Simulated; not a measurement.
# SrFe2O4, r2SCAN: a self-consistent calculation at fixed positions

Program: an electronic-structure code (development build), plane waves with its own PAW datasets. The cell is a known structure type with other elements put in, at an estimated volume. It was generated, and needn't be a real material.

## Input

Lengths are in Å, energies in eV and positions fractional. Keys for the starting density, mixing and convergence are left out.

```yaml
crystal:
  lattice:
    - [3.567043, 0.0, 0.0]
    - [-1.7835215, 3.08915218, 0.0]
    - [0.0, -2.05943143, 8.7363515]
  atoms:
    - { symbol: Sr, position: [0.0, 0.0, 0.0] }
    - { symbol: Fe, position: [0.21518, 0.43036, 0.64554] }
    - { symbol: Fe, position: [0.78482, 0.56964, 0.35446] }
    - { symbol: O, position: [0.1281, 0.2562, 0.3843] }
    - { symbol: O, position: [0.8719, 0.7438, 0.6157] }
    - { symbol: O, position: [0.2926, 0.5852, 0.8778] }
    - { symbol: O, position: [0.7074, 0.4148, 0.1222] }
kpoints:
  mp_grid: { grid: [6, 6, 2], shift: [0.0, 0.5, 0.0] }
magnetization:
  spin_polarized: false
scf:
  occupations: { method: fermi_dirac, width: 0.114 }
  lower_state_search: "off"
hamiltonian:
  pseudopotentials: { kind: paw }
  xc: r2scan
basis:
  ecutwfc: 500
```

## Result

- Free energy: -14797.7353 eV per cell, -2113.9622 eV per atom (its zero depends on the PAW datasets)
- Energy extrapolated to zero smearing: -14797.5338 eV per cell
- Valence electrons: 66
- k-points at the start of the run: 24
- Spin: not polarised

Electrons near each atom are the smooth valence density's integral over a sphere (radii in Å: Sr 1.40, Fe 1.40, O 0.95). The spheres may overlap, only waves up to 11 Å⁻¹ are summed, and the values aren't ionic charges.

| Atom | Electrons |
|---|---|
| Sr 1 | 8.39 |
| Fe 2 | 15.40 |
| Fe 3 | 15.40 |
| O 4 | 5.57 |
| O 5 | 5.57 |
| O 6 | 5.64 |
| O 7 | 5.64 |

Long-wave Fourier components of the smooth valence density, as its integral over the cell times exp(-iG·r), in electrons:

| h k l | d, Å | Re | Im |
|---|---|---|---|
| 0 0 1 | 8.736 | -9.79 | 0.00 |
| 0 0 2 | 4.368 | 1.53 | 0.00 |
| 0 1 -1 | 3.068 | 13.7 | 0.00 |
| 1 0 0 | 3.068 | 13.7 | 0.00 |
| 1 -1 0 | 3.068 | 13.7 | 0.00 |
| 0 1 0 | 3.007 | -23.9 | 0.00 |
| 1 0 -1 | 3.007 | -23.9 | 0.00 |
| 1 -1 1 | 3.007 | -23.9 | 0.00 |
| 0 0 3 | 2.912 | 23.9 | 0.00 |
| 0 1 -2 | 2.794 | 13.9 | 0.00 |
| 1 0 1 | 2.794 | 13.9 | 0.00 |
| 1 -1 -1 | 2.794 | 13.9 | 0.00 |
| 0 1 1 | 2.661 | 9.48 | 0.00 |
| 1 0 -2 | 2.661 | 9.49 | 0.00 |

This state isn't known to be the ground state.
